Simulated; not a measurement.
# Ag4Zr3, PBE: a self-consistent calculation at fixed positions

Program: an electronic-structure code (development build), plane waves with its own PAW datasets. The cell is a crystal's, with a point defect. It was generated, and needn't be a real material.

## Input

Lengths are in Å, energies in eV and positions fractional. Keys for the starting density, mixing and convergence are left out.

```yaml
crystal:
  lattice:
    - [6.843589, 0.057931, -0.017907]
    - [0.028965, 3.469842, 0.029566]
    - [-0.017047, 0.056293, 6.628621]
  atoms:
    - { symbol: Ag, position: [0.002918, 0.451416, 0.128412] }
    - { symbol: Ag, position: [0.552739, 0.408325, 0.089895] }
    - { symbol: Ag, position: [0.244935, 0.007964, 0.96389] }
    - { symbol: Ag, position: [0.752698, 0.004945, 0.916704] }
    - { symbol: Zr, position: [0.047499, 0.574543, 0.650841] }
    - { symbol: Zr, position: [0.503184, 0.562225, 0.604515] }
    - { symbol: Zr, position: [0.267273, 0.976646, 0.345982] }
kpoints:
  mp_grid: { grid: [3, 5, 3], shift: [0.5, 0.5, 0.5] }
magnetization:
  spin_polarized: false
scf:
  occupations: { method: fermi_dirac }
  lower_state_search: "off"
hamiltonian:
  pseudopotentials: { kind: paw }
  xc: pbe
basis:
  ecutwfc: 420
```

## Result

- Free energy: -42910.0827 eV per cell, -6130.0118 eV per atom (its zero depends on the PAW datasets)
- Energy extrapolated to zero smearing: -42909.9790 eV per cell
- Valence electrons: 112
- k-points at the start of the run: 23
- Spin: not polarised

Electrons near each atom are the smooth valence density's integral over a sphere (radii in Å: Ag 1.40, Zr 1.40). The spheres may overlap, only waves up to 11 Å⁻¹ are summed, and the values aren't ionic charges.

| Atom | Electrons |
|---|---|
| Ag 1 | 18.20 |
| Ag 2 | 18.29 |
| Ag 3 | 18.29 |
| Ag 4 | 18.31 |
| Zr 5 | 9.91 |
| Zr 6 | 9.93 |
| Zr 7 | 10.22 |

Long-wave Fourier components of the smooth valence density, as its integral over the cell times exp(-iG·r), in electrons:

| h k l | d, Å | Re | Im |
|---|---|---|---|
| 1 0 0 | 6.843 | 0.22 | -7.68 |
| 0 0 1 | 6.628 | 38.8 | -3.23 |
| 1 0 -1 | 4.774 | 8.59 | 9.89 |
| 1 0 1 | 4.748 | -5.34 | 7.92 |
| 0 1 0 | 3.469 | -2.61 | -6.23 |
| 2 0 0 | 3.421 | 2.70 | -12.0 |
| 0 0 2 | 3.314 | 21.3 | -14.4 |
| 1 1 0 | 3.115 | 2.05 | -4.73 |
| 0 1 1 | 3.095 | 0.98 | -2.27 |
| 1 -1 0 | 3.073 | -5.30 | -10.5 |
| 0 1 -1 | 3.052 | 19.0 | -24.5 |
| 2 0 -1 | 3.047 | -9.67 | 5.32 |
| 2 0 1 | 3.034 | -10.9 | -17.4 |
| 1 0 -2 | 2.989 | -10.1 | 0.83 |

This state isn't known to be the ground state.
